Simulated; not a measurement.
# ReNiF6Sr2, PBEsol +U: a self-consistent calculation at fixed positions

Program: an electronic-structure code (development build), plane waves with its own PAW datasets. The cell is a slab in vacuum. It was generated, and needn't be a real material.

## Input

Lengths are in Å, energies in eV and positions fractional. Keys for the starting density, mixing and convergence are left out.

```yaml
crystal:
  lattice:
    - [14.813336, 0.0, 0.0]
    - [1.105162, 5.599319, 0.0]
    - [0.0, 0.0, 18.1700524]
  atoms:
    - { symbol: Re, position: [0.339338, 0.323732, 0.53219728] }
    - { symbol: Ni, position: [0.13066, 0.944845, 0.49833451] }
    - { symbol: F, position: [0.272257, 0.08146, 0.51723304] }
    - { symbol: F, position: [0.044184, 0.272291, 0.48362972] }
    - { symbol: F, position: [0.023498, 0.737722, 0.46780272] }
    - { symbol: F, position: [0.220784, 0.640887, 0.51949061] }
    - { symbol: F, position: [0.743486, 0.154524, 0.51685432] }
    - { symbol: F, position: [0.556295, 0.686822, 0.47418123] }
    - { symbol: Sr, position: [0.725425, 0.67652, 0.51630987] }
    - { symbol: Sr, position: [0.558572, 0.187946, 0.48301169] }
kpoints:
  mp_grid: { grid: [2, 3, 1], shift: [0.5, 0.5, 0.0] }
magnetization:
  spin_polarized: false
scf:
  occupations: { method: fermi_dirac }
  lower_state_search: "off"
hamiltonian:
  pseudopotentials: { kind: paw }
  xc: pbesol
  hubbard:
    projectors: all-electron-ortho-atomic
    sites: [{ species: Ni, l: d, u: 7.39, j: 0.43 }]
efield:
  axis: 3
  dipole_correction: true
  amplitude: -0.194
basis:
  ecutwfc: 420
```

## Result

- Free energy: -28316.9377 eV per cell, -2831.6938 eV per atom (its zero depends on the PAW datasets)
- Energy extrapolated to zero smearing: -28316.6657 eV per cell
- Valence electrons: 95
- k-points at the start of the run: 3
- Spin: not polarised

Electrons near each atom are the smooth valence density's integral over a sphere (radii in Å: Re 1.40, Ni 1.38, F 0.96, Sr 1.40). The spheres may overlap, only waves up to 11 Å⁻¹ are summed, and the values aren't ionic charges.

| Atom | Electrons |
|---|---|
| Re 1 | 13.30 |
| Ni 2 | 16.95 |
| F 3 | 6.68 |
| F 4 | 6.55 |
| F 5 | 6.52 |
| F 6 | 6.61 |
| F 7 | 6.61 |
| F 8 | 6.61 |
| Sr 9 | 7.86 |
| Sr 10 | 7.93 |

Eigenvalues of the Hubbard occupation matrices (for one spin):

- Ni 2 3d: 0.30 0.99 1.00 1.00 1.00

Long-wave Fourier components of the smooth valence density, as its integral over the cell times exp(-iG·r), in electrons:

| h k l | d, Å | Re | Im |
|---|---|---|---|
| 0 0 1 | 18.170 | -92.9 | 1.85 |
| 1 0 0 | 14.533 | 1.55 | -20.2 |
| 1 0 1 | 11.349 | 0.65 | 17.7 |
| 1 0 -1 | 11.349 | -4.42 | 21.9 |
| 0 0 2 | 9.085 | 87.0 | -3.28 |
| 1 0 2 | 7.704 | -1.96 | -14.9 |
| 1 0 -2 | 7.704 | 7.50 | -22.5 |
| 2 0 0 | 7.266 | -10.1 | -23.9 |
| 2 0 1 | 6.747 | 5.77 | 16.4 |
| 2 0 -1 | 6.747 | 14.1 | 31.3 |
| 0 0 3 | 6.057 | -78.3 | 4.09 |
| 2 0 2 | 5.675 | -1.74 | -9.38 |
| 2 0 -2 | 5.675 | -17.3 | -37.7 |
| 1 1 0 | 5.601 | 5.67 | 4.25 |

This state isn't known to be the ground state.
